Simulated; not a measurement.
# Zr2Fe4, PBE: a self-consistent calculation at fixed positions

Program: an electronic-structure code (development build), plane waves with its own PAW datasets. The cell is strained, with displaced atoms. It was generated, and needn't be a real material.

## Input

Lengths are in Å, energies in eV and positions fractional. Keys for the starting density, mixing and convergence are left out.

```yaml
crystal:
  lattice:
    - [0.077948, 3.481479, 3.640573]
    - [3.699486, -0.042252, 3.760773]
    - [3.609664, 3.511857, 0.047571]
  atoms:
    - { symbol: Zr, position: [0.997101, 0.975793, 0.996992] }
    - { symbol: Zr, position: [0.283924, 0.226118, 0.181263] }
    - { symbol: Fe, position: [0.695071, 0.646864, 0.595674] }
    - { symbol: Fe, position: [0.092009, 0.614346, 0.652367] }
    - { symbol: Fe, position: [0.631963, 0.654908, 0.094464] }
    - { symbol: Fe, position: [0.67363, 0.129778, 0.596739] }
kpoints:
  mp_grid: { grid: [5, 4, 5], shift: [0.5, 0.0, 0.0] }
magnetization:
  spin_polarized: false
scf:
  occupations: { method: fermi_dirac }
  lower_state_search: "off"
hamiltonian:
  pseudopotentials: { kind: paw }
  xc: pbe
basis:
  ecutwfc: 420
```

## Result

- Free energy: -26289.2814 eV per cell, -4381.5469 eV per atom (its zero depends on the PAW datasets)
- Energy extrapolated to zero smearing: -26289.1189 eV per cell
- Valence electrons: 88
- k-points at the start of the run: 51
- Spin: not polarised

Electrons near each atom are the smooth valence density's integral over a sphere (radii in Å: Zr 1.40, Fe 1.40). The spheres may overlap, only waves up to 11 Å⁻¹ are summed, and the values aren't ionic charges.

| Atom | Electrons |
|---|---|
| Zr 1 | 10.07 |
| Zr 2 | 10.08 |
| Fe 3 | 16.04 |
| Fe 4 | 16.14 |
| Fe 5 | 15.92 |
| Fe 6 | 15.84 |

Long-wave Fourier components of the smooth valence density, as its integral over the cell times exp(-iG·r), in electrons:

| h k l | d, Å | Re | Im |
|---|---|---|---|
| 0 1 0 | 4.253 | -7.19 | 14.0 |
| 1 1 1 | 4.187 | -11.7 | -13.0 |
| 0 0 1 | 4.119 | -7.10 | 11.4 |
| 1 0 0 | 4.072 | -2.19 | 19.1 |
| 1 1 0 | 3.673 | -9.22 | 2.93 |
| 0 1 1 | 3.613 | -1.54 | -2.77 |
| 1 0 1 | 3.517 | -6.88 | -0.92 |
| 1 2 1 | 2.637 | 10.2 | 10.9 |
| 0 1 -1 | 2.566 | 9.43 | 4.49 |
| 1 -1 0 | 2.523 | 8.89 | -2.52 |
| 1 0 -1 | 2.519 | 6.27 | -14.9 |
| 1 1 2 | 2.517 | 8.05 | 4.39 |
| 2 1 1 | 2.515 | 11.8 | 0.73 |
| 1 2 0 | 2.245 | 25.8 | 4.45 |

This state isn't known to be the ground state.
